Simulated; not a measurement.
# Ti2O4, r2SCANh: a self-consistent calculation at fixed positions

Program: an electronic-structure code (development build), plane waves with its own PAW datasets. The cell is strained, with displaced atoms. It was generated, and needn't be a real material.

## Input

Lengths are in Å, energies in eV and positions fractional. Keys for the starting density, mixing and convergence are left out.

```yaml
crystal:
  lattice:
    - [-1.86804879, 1.91887873, 4.71610577]
    - [1.81379848, -1.92848204, 4.69835964]
    - [1.89067521, 1.95110846, -4.71992286]
  atoms:
    - { symbol: Ti, position: [0.98824585, 0.997299, 0.99339486] }
    - { symbol: Ti, position: [0.74134965, 0.25194207, 0.49223899] }
    - { symbol: O, position: [0.18522329, 0.17237462, 0.00135857] }
    - { symbol: O, position: [0.91920632, 0.42484541, 0.49911277] }
    - { symbol: O, position: [0.57880565, 0.08104925, 0.51297953] }
    - { symbol: O, position: [0.83580227, 0.80394172, 0.99669055] }
kpoints:
  mp_grid: { grid: [3, 3, 4], shift: [0, 0, 0] }
magnetization:
  spin_polarized: false
scf:
  occupations: { method: cold, width: 0.1677 }
hamiltonian:
  pseudopotentials: { kind: paw }
  xc: r2scanh
basis:
  ecutwfc: 500
```

## Result

The hybrid ran on the mesh above. Its free energy and density were then corrected to a 5×5×7 mesh, by adding the change that an r2SCAN run showed between the two meshes.

- Free energy: -7285.1617 eV per cell, -1214.1936 eV per atom (its zero depends on the PAW datasets)
- Valence electrons: 48
- k-points at the start of the run: 19
- Spin: not polarised

Electrons near each atom are the smooth valence density's integral over a sphere (radii in Å: Ti 1.40, O 0.95). The spheres may overlap, only waves up to 11 Å⁻¹ are summed, and the values aren't ionic charges.

| Atom | Electrons |
|---|---|
| Ti 1 | 13.03 |
| Ti 2 | 13.43 |
| O 3 | 5.92 |
| O 4 | 6.06 |
| O 5 | 5.95 |
| O 6 | 6.04 |

Long-wave Fourier components of the smooth valence density, as its integral over the cell times exp(-iG·r), in electrons:

| h k l | d, Å | Re | Im |
|---|---|---|---|
| 1 1 -1 | 4.707 | -0.45 | 0.63 |
| 0 1 -1 | 3.582 | 12.6 | 12.4 |
| 1 0 0 | 3.577 | 12.1 | 13.1 |
| 1 0 -1 | 3.461 | 12.7 | -12.3 |
| 0 1 0 | 3.433 | 11.6 | -12.0 |
| 0 0 1 | 2.692 | 0.01 | 0.32 |
| 1 -1 0 | 2.660 | -0.10 | -1.46 |
| 1 2 -2 | 2.440 | -2.38 | 1.36 |
| 2 1 -1 | 2.435 | -1.71 | 3.03 |
| 2 1 -2 | 2.408 | -1.19 | -0.71 |
| 1 2 -1 | 2.381 | -1.40 | -1.94 |
| 2 2 -2 | 2.353 | 7.18 | 0.35 |
| 1 1 -2 | 2.347 | 2.36 | -0.56 |
| 1 1 0 | 2.327 | 2.67 | 0.78 |

This state isn't known to be the ground state.
